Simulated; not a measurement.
# LaSiAl2Ru2, PBE: a self-consistent calculation at fixed positions

Program: an electronic-structure code (development build), plane waves with its own PAW datasets. The cell is a known structure type with other elements put in, then strained and with its atoms displaced. It was generated, and needn't be a real material.

## Input

Lengths are in Å, energies in eV and positions fractional. Keys for the starting density, mixing and convergence are left out.

```yaml
crystal:
  lattice:
    - [4.349278, 0.013587, 0.014273]
    - [0.013587, 4.354054, -0.0306]
    - [0.019191, -0.041143, 5.989547]
  atoms:
    - { symbol: La, position: [0.031495, 0.051289, 0.506107] }
    - { symbol: Si, position: [0.987373, 0.004163, 0.995105] }
    - { symbol: Al, position: [0.477788, 0.502959, 0.264945] }
    - { symbol: Al, position: [0.514276, 0.477588, 0.756795] }
    - { symbol: Ru, position: [0.012864, 0.493506, 0.011691] }
    - { symbol: Ru, position: [0.482509, 0.987995, 0.988306] }
kpoints:
  mp_grid: { grid: [4, 4, 3], shift: [0.0, 0.0, 0.5] }
magnetization:
  spin_polarized: false
scf:
  occupations: { method: fermi_dirac }
  lower_state_search: "off"
hamiltonian:
  pseudopotentials: { kind: paw }
  xc: pbe
basis:
  ecutwfc: 420
```

## Result

- Free energy: -19720.7196 eV per cell, -3286.7866 eV per atom (its zero depends on the PAW datasets)
- Energy extrapolated to zero smearing: -19720.6717 eV per cell
- Valence electrons: 53
- k-points at the start of the run: 26
- Spin: not polarised

Electrons near each atom are the smooth valence density's integral over a sphere (radii in Å: La 1.40, Si 1.40, Al 1.40, Ru 1.40). The spheres may overlap, only waves up to 11 Å⁻¹ are summed, and the values aren't ionic charges.

| Atom | Electrons |
|---|---|
| La 1 | 8.21 |
| Si 2 | 4.77 |
| Al 3 | 2.11 |
| Al 4 | 2.19 |
| Ru 5 | 15.54 |
| Ru 6 | 15.55 |

Long-wave Fourier components of the smooth valence density, as its integral over the cell times exp(-iG·r), in electrons:

| h k l | d, Å | Re | Im |
|---|---|---|---|
| 0 0 1 | 5.989 | 22.5 | 0.42 |
| 0 1 0 | 4.354 | 5.58 | -1.90 |
| 1 0 0 | 4.349 | 5.83 | -3.60 |
| 0 1 -1 | 3.545 | -3.32 | 0.08 |
| 1 0 1 | 3.530 | -3.45 | -2.38 |
| 1 0 -1 | 3.508 | -3.13 | 0.45 |
| 0 1 1 | 3.498 | -3.05 | 3.82 |
| 1 1 0 | 3.087 | -13.9 | -3.32 |
| 1 -1 0 | 3.067 | -13.5 | 1.47 |
| 0 0 2 | 2.994 | 23.0 | -0.08 |
| 1 1 -1 | 2.750 | -19.9 | 0.22 |
| 1 -1 1 | 2.746 | -19.9 | 0.60 |
| 1 1 1 | 2.738 | -19.3 | 0.52 |
| 1 -1 -1 | 2.714 | -20.1 | 0.31 |

This state isn't known to be the ground state.
